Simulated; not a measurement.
# TiSb2O6, revPBE: a self-consistent calculation at fixed positions

Program: an electronic-structure code (development build), plane waves with its own PAW datasets. The cell is a known structure type with other elements put in, at an estimated volume. It was generated, and needn't be a real material.

## Input

Lengths are in Å, energies in eV and positions fractional. Keys for the starting density, mixing and convergence are left out.

```yaml
crystal:
  lattice:
    - [5.226525, 0.0, 0.0]
    - [-2.613258, 4.526301, 0.0]
    - [0.0, 0.0, 4.680703]
  atoms:
    - { symbol: Ti, position: [0.0, 0.0, 0.0], spin: 1.0 }
    - { symbol: Sb, position: [0.33333, 0.66667, 0.5] }
    - { symbol: Sb, position: [0.66667, 0.33333, 0.5] }
    - { symbol: O, position: [0.3565, 0.0, 0.2677] }
    - { symbol: O, position: [0.0, 0.3565, 0.2677] }
    - { symbol: O, position: [0.6435, 0.6435, 0.2677] }
    - { symbol: O, position: [0.0, 0.6435, 0.7323] }
    - { symbol: O, position: [0.6435, 0.0, 0.7323] }
    - { symbol: O, position: [0.3565, 0.3565, 0.7323] }
kpoints:
  mp_grid: { grid: [4, 4, 4], shift: [0.0, 0.0, 0.5] }
magnetization:
  spin_polarized: true
scf:
  occupations: { method: gaussian, width: 0.0858 }
hamiltonian:
  pseudopotentials: { kind: paw }
  xc: revpbe
basis:
  ecutwfc: 420
```

## Result

- Free energy: -18894.9022 eV per cell, -2099.4336 eV per atom (its zero depends on the PAW datasets)
- Energy extrapolated to zero smearing: -18894.8953 eV per cell
- Valence electrons: 78
- k-points at the start of the run: 10
- Spin: collinear
- Total spin moment of the cell: about 1.9 μB

Electrons near each atom are the smooth valence density's integral over a sphere (radii in Å: Ti 1.40, Sb 1.40, O 0.95). The spheres may overlap, only waves up to 11 Å⁻¹ are summed, and the values aren't ionic charges. The spin moments are the program's own, from other spheres that don't overlap.

| Atom | Electrons | Spin moment, μB |
|---|---|---|
| Ti 1 | 10.68 | 1.22 |
| Sb 2 | 13.91 | 0.03 |
| Sb 3 | 13.91 | 0.03 |
| O 4 | 5.77 | 0.01 |
| O 5 | 5.77 | 0.01 |
| O 6 | 5.77 | 0.01 |
| O 7 | 5.77 | 0.01 |
| O 8 | 5.77 | 0.01 |
| O 9 | 5.77 | 0.01 |

Long-wave Fourier components of the smooth valence density, as its integral over the cell times exp(-iG·r), in electrons:

| h k l | d, Å | Re | Im |
|---|---|---|---|
| 0 0 1 | 4.681 | -17.0 | 0.00 |
| 1 0 0 | 4.526 | -4.59 | 0.00 |
| 1 -1 0 | 4.526 | -4.59 | 0.00 |
| 0 1 0 | 4.526 | -4.59 | 0.00 |
| 1 0 1 | 3.254 | 17.2 | 0.00 |
| 1 0 -1 | 3.254 | 17.2 | 0.00 |
| 1 -1 1 | 3.254 | 17.2 | 0.00 |
| 1 -1 -1 | 3.254 | 17.2 | 0.00 |
| 0 1 1 | 3.254 | 17.2 | 0.00 |
| 0 1 -1 | 3.254 | 17.2 | 0.00 |
| 2 -1 0 | 2.613 | 10.0 | 0.00 |
| 1 1 0 | 2.613 | 10.0 | 0.00 |
| 1 -2 0 | 2.613 | 10.0 | 0.00 |
| 0 0 2 | 2.340 | -1.15 | 0.00 |

This state isn't known to be the ground state.
